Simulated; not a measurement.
# Ta5As3, r2SCAN: a self-consistent calculation at fixed positions

Program: an electronic-structure code (development build), plane waves with its own PAW datasets. The cell is a crystal's, with a point defect. It was generated, and needn't be a real material.

## Input

Lengths are in Å, energies in eV and positions fractional. Keys for the starting density, mixing and convergence are left out.

```yaml
crystal:
  lattice:
    - [0.01992, 0.030424, 3.590252]
    - [4.925788, -4.967888, 1.780122]
    - [4.832382, 4.894402, -1.723216]
  atoms:
    - { symbol: Ta, position: [0.062655, 0.989398, 0.047721] }
    - { symbol: As, position: [0.257831, 0.762211, 0.388774] }
    - { symbol: As, position: [0.056401, 0.638093, 0.758325] }
    - { symbol: As, position: [0.880052, 0.36924, 0.21151] }
    - { symbol: Ta, position: [0.328414, 0.97716, 0.666162] }
    - { symbol: Ta, position: [0.318657, 0.334654, 0.940338] }
    - { symbol: Ta, position: [0.709414, 0.100471, 0.32685] }
    - { symbol: Ta, position: [0.635807, 0.670714, 0.031094] }
kpoints:
  mp_grid: { grid: [5, 3, 3], shift: [0.5, 0.0, 0.0] }
magnetization:
  spin_polarized: false
scf:
  occupations: { method: fermi_dirac }
  lower_state_search: "off"
hamiltonian:
  pseudopotentials: { kind: paw }
  xc: r2scan
basis:
  ecutwfc: 500
```

## Result

- Free energy: -64313.0342 eV per cell, -8039.1293 eV per atom (its zero depends on the PAW datasets)
- Energy extrapolated to zero smearing: -64312.9390 eV per cell
- Valence electrons: 110
- k-points at the start of the run: 23
- Spin: not polarised

Electrons near each atom are the smooth valence density's integral over a sphere (radii in Å: Ta 1.40, As 1.40). The spheres may overlap, only waves up to 11 Å⁻¹ are summed, and the values aren't ionic charges.

| Atom | Electrons |
|---|---|
| Ta 1 | 11.29 |
| As 2 | 14.15 |
| As 3 | 14.31 |
| As 4 | 14.60 |
| Ta 5 | 11.00 |
| Ta 6 | 11.21 |
| Ta 7 | 11.30 |
| Ta 8 | 11.33 |

Long-wave Fourier components of the smooth valence density, as its integral over the cell times exp(-iG·r), in electrons:

| h k l | d, Å | Re | Im |
|---|---|---|---|
| 0 1 0 | 6.999 | 3.21 | 10.0 |
| 0 0 1 | 6.894 | 14.9 | -10.1 |
| 0 1 -1 | 4.945 | 0.29 | -5.30 |
| 0 1 1 | 4.878 | -23.5 | -11.1 |
| 0 2 0 | 3.499 | -3.79 | -2.15 |
| 0 0 2 | 3.447 | -7.70 | 4.38 |
| 1 0 0 | 3.393 | 11.0 | -10.4 |
| 1 1 0 | 3.382 | 7.67 | -5.42 |
| 1 0 -1 | 3.356 | -14.5 | 7.05 |
| 1 1 -1 | 3.356 | 5.54 | 14.2 |
| 0 2 -1 | 3.138 | -7.75 | -3.35 |
| 0 1 -2 | 3.109 | 10.5 | 7.07 |
| 0 2 1 | 3.103 | 13.8 | 10.2 |
| 0 1 2 | 3.076 | 2.61 | 1.21 |

This state isn't known to be the ground state.
